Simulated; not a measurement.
# TmPt2Si2, r2SCAN: a self-consistent calculation at fixed positions

Program: an electronic-structure code (development build), plane waves with its own PAW datasets. The cell is a known structure type with other elements put in, then strained and with its atoms displaced. It was generated, and needn't be a real material.

## Input

Lengths are in Å, energies in eV and positions fractional. Keys for the starting density, mixing and convergence are left out.

```yaml
crystal:
  lattice:
    - [0.017463, 4.17596, -0.110014]
    - [4.056389, 0.017463, -0.002015]
    - [2.039403, 2.231919, -5.13688]
  atoms:
    - { symbol: Tm, position: [0.999357, 0.01188, 0.006333] }
    - { symbol: Pt, position: [0.764601, 0.250105, 0.515085] }
    - { symbol: Pt, position: [0.259913, 0.75608, 0.49556] }
    - { symbol: Si, position: [0.405482, 0.390645, 0.251557] }
    - { symbol: Si, position: [0.630873, 0.59396, 0.741746] }
kpoints:
  mp_grid: { grid: [5, 5, 4], shift: [0.5, 0.5, 0.5] }
magnetization:
  spin_polarized: false
scf:
  occupations: { method: gaussian, width: 0.0204 }
  lower_state_search: standard
hamiltonian:
  pseudopotentials: { kind: paw }
  xc: r2scan
basis:
  ecutwfc: 500
```

## Result

- Free energy: -39278.1386 eV per cell, -7855.6277 eV per atom (its zero depends on the PAW datasets)
- Energy extrapolated to zero smearing: -39278.1357 eV per cell
- Valence electrons: 67
- k-points at the start of the run: 50
- Spin: not polarised

Electrons near each atom are the smooth valence density's integral over a sphere (radii in Å: Tm 1.40, Pt 1.40, Si 1.40). The spheres may overlap, only waves up to 11 Å⁻¹ are summed, and the values aren't ionic charges.

| Atom | Electrons |
|---|---|
| Tm 1 | 20.84 |
| Pt 2 | 17.38 |
| Pt 3 | 17.35 |
| Si 4 | 3.82 |
| Si 5 | 4.04 |

Long-wave Fourier components of the smooth valence density, as its integral over the cell times exp(-iG·r), in electrons:

| h k l | d, Å | Re | Im |
|---|---|---|---|
| 0 0 1 | 5.075 | -10.3 | 0.22 |
| 1 0 1 | 3.932 | 13.6 | -0.18 |
| 1 0 0 | 3.788 | 15.4 | 0.37 |
| 0 1 1 | 3.768 | 16.7 | -2.24 |
| 0 1 0 | 3.766 | 15.2 | -1.48 |
| 1 1 1 | 2.920 | -3.74 | 0.98 |
| 1 -1 0 | 2.896 | -3.79 | 2.09 |
| 1 0 2 | 2.699 | 18.6 | -1.59 |
| 0 1 2 | 2.599 | 13.3 | -1.94 |
| 0 1 -1 | 2.598 | 13.7 | -0.50 |
| 1 1 2 | 2.573 | 31.9 | -5.14 |
| 1 0 -1 | 2.562 | 15.9 | 0.48 |
| 1 -1 1 | 2.555 | 32.5 | -1.09 |
| 0 0 2 | 2.538 | 30.9 | -2.40 |

This state isn't known to be the ground state.
